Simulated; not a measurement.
# Ag4Y2In2, RPBE: a self-consistent calculation at fixed positions

Program: an electronic-structure code (development build), plane waves with its own PAW datasets. The cell is strained, with displaced atoms. It was generated, and needn't be a real material.

## Input

Lengths are in Å, energies in eV and positions fractional. Keys for the starting density, mixing and convergence are left out.

```yaml
crystal:
  lattice:
    - [-3.538774, 6.98548, 3.362322]
    - [3.561427, -0.059954, 3.504883]
    - [3.589778, 3.562394, -0.088304]
  atoms:
    - { symbol: Ag, position: [0.118957, 0.37852, 0.244263] }
    - { symbol: Ag, position: [0.623149, 0.886142, 0.240186] }
    - { symbol: Ag, position: [0.379766, 0.12207, 0.741806] }
    - { symbol: Ag, position: [0.873031, 0.622352, 0.740759] }
    - { symbol: "Y", position: [0.250777, 0.749595, 0.508065] }
    - { symbol: "Y", position: [0.747932, 0.251566, 0.502441] }
    - { symbol: In, position: [0.009512, 0.990769, 0.006258] }
    - { symbol: In, position: [0.503216, 0.49494, 0.001219] }
kpoints:
  mp_grid: { grid: [3, 4, 4], shift: [0.5, 0.0, 0.0] }
magnetization:
  spin_polarized: false
scf:
  occupations: { method: fermi_dirac }
  lower_state_search: "off"
hamiltonian:
  pseudopotentials: { kind: paw }
  xc: rpbe
basis:
  ecutwfc: 420
```

## Result

- Free energy: -49320.3561 eV per cell, -6165.0445 eV per atom (its zero depends on the PAW datasets)
- Energy extrapolated to zero smearing: -49320.2922 eV per cell
- Valence electrons: 124
- k-points at the start of the run: 26
- Spin: not polarised

Electrons near each atom are the smooth valence density's integral over a sphere (radii in Å: Ag 1.40, Y 1.40, In 1.40). The spheres may overlap, only waves up to 11 Å⁻¹ are summed, and the values aren't ionic charges.

| Atom | Electrons |
|---|---|
| Ag 1 | 18.08 |
| Ag 2 | 18.08 |
| Ag 3 | 18.09 |
| Ag 4 | 18.07 |
| Y 5 | 8.83 |
| Y 6 | 8.84 |
| In 7 | 11.42 |
| In 8 | 11.43 |

Long-wave Fourier components of the smooth valence density, as the integral over the cell of the density times exp(-iG·r), in electrons:

| h k l | d, Å | Re | Im |
|---|---|---|---|
| 1 0 0 | 8.037 | -0.40 | 0.41 |
| 1 0 1 | 4.338 | -0.15 | -1.28 |
| 0 1 0 | 4.287 | 0.41 | -0.27 |
| 0 1 1 | 4.285 | -0.36 | -0.34 |
| 0 0 1 | 4.173 | 4.73 | 0.02 |
| 1 -1 0 | 4.129 | 1.91 | -1.78 |
| 1 1 1 | 4.035 | 6.03 | 0.16 |
| 2 0 0 | 4.018 | 6.88 | -1.59 |
| 1 -1 -1 | 3.570 | -26.6 | 1.13 |
| 2 0 1 | 3.540 | -26.5 | -5.91 |
| 1 1 0 | 3.511 | -26.5 | 0.44 |
| 1 0 -1 | 3.285 | -0.22 | 0.75 |
| 2 -1 0 | 3.264 | 0.97 | -0.02 |
| 2 1 1 | 3.173 | 0.34 | 0.86 |

This state isn't known to be the ground state.
